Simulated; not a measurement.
# Zn2SrP2, r2SCAN: a self-consistent calculation at fixed positions

Program: an electronic-structure code (development build), plane waves with its own PAW datasets. The cell is a known structure type with other elements put in, at an estimated volume. It was generated, and needn't be a real material.

## Input

Lengths are in Å, energies in eV and positions fractional. Keys for the starting density, mixing and convergence are left out.

```yaml
crystal:
  lattice:
    - [2.110081, 3.654763, 0.0]
    - [-2.110081, 3.654763, 0.0]
    - [0.0, 0.0, 7.236171]
  atoms:
    - { symbol: Zn, position: [0.3333, 0.3334, 0.6311] }
    - { symbol: Zn, position: [0.6667, 0.6666, 0.3689] }
    - { symbol: Sr, position: [0.0, 0.0, 0.0] }
    - { symbol: P, position: [0.3333, 0.3334, 0.2688] }
    - { symbol: P, position: [0.6667, 0.6666, 0.7312] }
kpoints:
  mp_grid: { grid: [5, 5, 3], shift: [0.0, 0.0, 0.0] }
magnetization:
  spin_polarized: false
scf:
  occupations: { method: fermi_dirac, width: 0.0308 }
  lower_state_search: "off"
hamiltonian:
  pseudopotentials: { kind: paw }
  xc: r2scan
basis:
  ecutwfc: 500
```

## Result

- Free energy: -11728.7456 eV per cell, -2345.7491 eV per atom (its zero depends on the PAW datasets)
- Energy extrapolated to zero smearing: -11728.7456 eV per cell
- Valence electrons: 44
- k-points at the start of the run: 24
- Spin: not polarised

Electrons near each atom are the smooth valence density's integral over a sphere (radii in Å: Zn 1.40, Sr 1.40, P 1.39). The spheres may overlap, only waves up to 11 Å⁻¹ are summed, and the values aren't ionic charges.

| Atom | Electrons |
|---|---|
| Zn 1 | 11.18 |
| Zn 2 | 11.18 |
| Sr 3 | 8.02 |
| P 4 | 4.55 |
| P 5 | 4.55 |

Long-wave Fourier components of the smooth valence density, as its integral over the cell times exp(-iG·r), in electrons:

| h k l | d, Å | Re | Im |
|---|---|---|---|
| 0 0 1 | 7.236 | -7.72 | 0.00 |
| 0 1 0 | 3.655 | -6.23 | 0.00 |
| 1 1 0 | 3.655 | -6.21 | 0.00 |
| 1 0 0 | 3.655 | -6.21 | 0.00 |
| 0 0 2 | 3.618 | -0.86 | 0.00 |
| 0 1 1 | 3.262 | 18.7 | 0.00 |
| 0 1 -1 | 3.262 | 3.83 | 0.00 |
| 1 0 1 | 3.262 | 18.7 | 0.00 |
| 1 0 -1 | 3.262 | 3.82 | 0.00 |
| 1 1 1 | 3.262 | 3.82 | 0.00 |
| 1 1 -1 | 3.262 | 18.7 | 0.00 |
| 0 1 2 | 2.571 | -7.33 | 0.00 |
| 0 1 -2 | 2.571 | 18.4 | 0.00 |
| 1 0 2 | 2.571 | -7.33 | 0.00 |

This state isn't known to be the ground state.
